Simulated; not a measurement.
# YbPt3, PBE0: a self-consistent calculation at fixed positions

Program: an electronic-structure code (development build), plane waves with its own PAW datasets. The cell matches entry 1537896 of the Crystallography Open Database, at 0.989 times its volume per atom.

## Input

Lengths are in Å, energies in eV and positions fractional. Keys for the starting density, mixing and convergence are left out.

```yaml
crystal:
  lattice:
    - [4.01717143, 0.0, 0.0]
    - [0.0, 4.01717143, 0.0]
    - [0.0, 0.0, 4.01717143]
  atoms:
    - { symbol: Yb, position: [0.0, 0.0, 0.0], spin: 1.0 }
    - { symbol: Pt, position: [0.0, 0.5, 0.5] }
    - { symbol: Pt, position: [0.5, 0.0, 0.5] }
    - { symbol: Pt, position: [0.5, 0.5, 0.0] }
kpoints:
  mp_grid: { grid: [5, 5, 5], shift: [0, 0, 0] }
magnetization:
  spin_polarized: true
scf:
  occupations: { method: cold, width: 0.0191 }
hamiltonian:
  pseudopotentials: { kind: paw }
  xc: pbe0
basis:
  ecutwfc: 420
```

## Result

- Free energy: -51362.5870 eV per cell, -12840.6467 eV per atom (its zero depends on the PAW datasets)
- Energy extrapolated to zero smearing: -51362.5869 eV per cell
- Valence electrons: 78
- k-points at the start of the run: 10
- Spin: collinear
- Total spin moment of the cell: about 1.2 μB

Electrons near each atom are the smooth valence density's integral over a sphere (radii in Å: Yb 1.40, Pt 1.40). The spheres may overlap, only waves up to 11 Å⁻¹ are summed, and the values aren't ionic charges. The spin moments are the program's own, from other spheres that don't overlap.

| Atom | Electrons | Spin moment, μB |
|---|---|---|
| Yb 1 | 22.19 | 0.99 |
| Pt 2 | 17.15 | 0.08 |
| Pt 3 | 17.15 | 0.08 |
| Pt 4 | 17.15 | 0.08 |

Long-wave Fourier components of the smooth valence density, as its integral over the cell times exp(-iG·r), in electrons:

| h k l | d, Å | Re | Im |
|---|---|---|---|
| 0 0 1 | 4.017 | 5.38 | 0.00 |
| 0 1 0 | 4.017 | 5.38 | 0.00 |
| 1 0 0 | 4.017 | 5.38 | 0.00 |
| 0 1 1 | 2.841 | 5.36 | 0.00 |
| 0 1 -1 | 2.841 | 5.36 | 0.00 |
| 1 0 1 | 2.841 | 5.36 | 0.00 |
| 1 0 -1 | 2.841 | 5.36 | 0.00 |
| 1 1 0 | 2.841 | 5.36 | 0.00 |
| 1 -1 0 | 2.841 | 5.36 | 0.00 |
| 1 1 1 | 2.319 | 37.6 | 0.00 |
| 1 1 -1 | 2.319 | 37.6 | 0.00 |
| 1 -1 1 | 2.319 | 37.6 | 0.00 |
| 1 -1 -1 | 2.319 | 37.6 | 0.00 |
| 0 0 2 | 2.009 | 31.0 | 0.00 |

This state isn't known to be the ground state.
